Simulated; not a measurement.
# BiSb, PBE: a self-consistent calculation at fixed positions

Program: an electronic-structure code (development build), plane waves with its own PAW datasets. The cell is a slab in vacuum. It was generated, and needn't be a real material.

## Input

Lengths are in Å, energies in eV and positions fractional. Keys for the starting density, mixing and convergence are left out.

```yaml
crystal:
  lattice:
    - [4.50019, 0.0, 0.0]
    - [-2.032192, 3.688582, 0.0]
    - [0.0, 0.0, 10.874323]
  atoms:
    - { symbol: Bi, position: [0.950348, 0.102942, 0.080808] }
    - { symbol: Sb, position: [0.312705, 0.791668, 0.242435] }
kpoints:
  mp_grid: { grid: [5, 5, 1], shift: [0.5, 0.0, 0.0] }
magnetization:
  spin_polarized: false
scf:
  occupations: { method: fermi_dirac, width: 0.0206 }
  lower_state_search: "off"
hamiltonian:
  pseudopotentials: { kind: paw }
  xc: pbe
basis:
  ecutwfc: 420
```

## Result

- Free energy: -18880.6978 eV per cell, -9440.3489 eV per atom (its zero depends on the PAW datasets)
- Energy extrapolated to zero smearing: -18880.6978 eV per cell
- Valence electrons: 30
- k-points at the start of the run: 13
- Spin: not polarised

Electrons near each atom are the smooth valence density's integral over a sphere (radii in Å: Bi 1.40, Sb 1.40). The spheres may overlap, only waves up to 11 Å⁻¹ are summed, and the values aren't ionic charges.

| Atom | Electrons |
|---|---|
| Bi 1 | 12.75 |
| Sb 2 | 12.95 |

Long-wave Fourier components of the smooth valence density, as its integral over the cell times exp(-iG·r), in electrons:

| h k l | d, Å | Re | Im |
|---|---|---|---|
| 0 0 1 | 10.874 | 13.0 | -21.1 |
| 0 0 2 | 5.437 | -6.06 | -11.4 |
| 1 0 0 | 3.942 | 5.47 | -6.86 |
| 1 -1 0 | 3.740 | -4.77 | 9.29 |
| 1 0 1 | 3.706 | -0.33 | 1.60 |
| 1 0 -1 | 3.706 | 15.9 | 2.59 |
| 0 1 0 | 3.689 | 10.3 | 4.20 |
| 0 0 3 | 3.625 | -1.09 | 0.63 |
| 1 -1 1 | 3.537 | 9.15 | 14.0 |
| 1 -1 -1 | 3.537 | -0.86 | -0.68 |
| 0 1 1 | 3.493 | 13.4 | -10.5 |
| 0 1 -1 | 3.493 | -0.41 | 1.78 |
| 1 0 2 | 3.191 | 9.12 | 3.45 |
| 1 0 -2 | 3.191 | 6.38 | 16.3 |

This state isn't known to be the ground state.
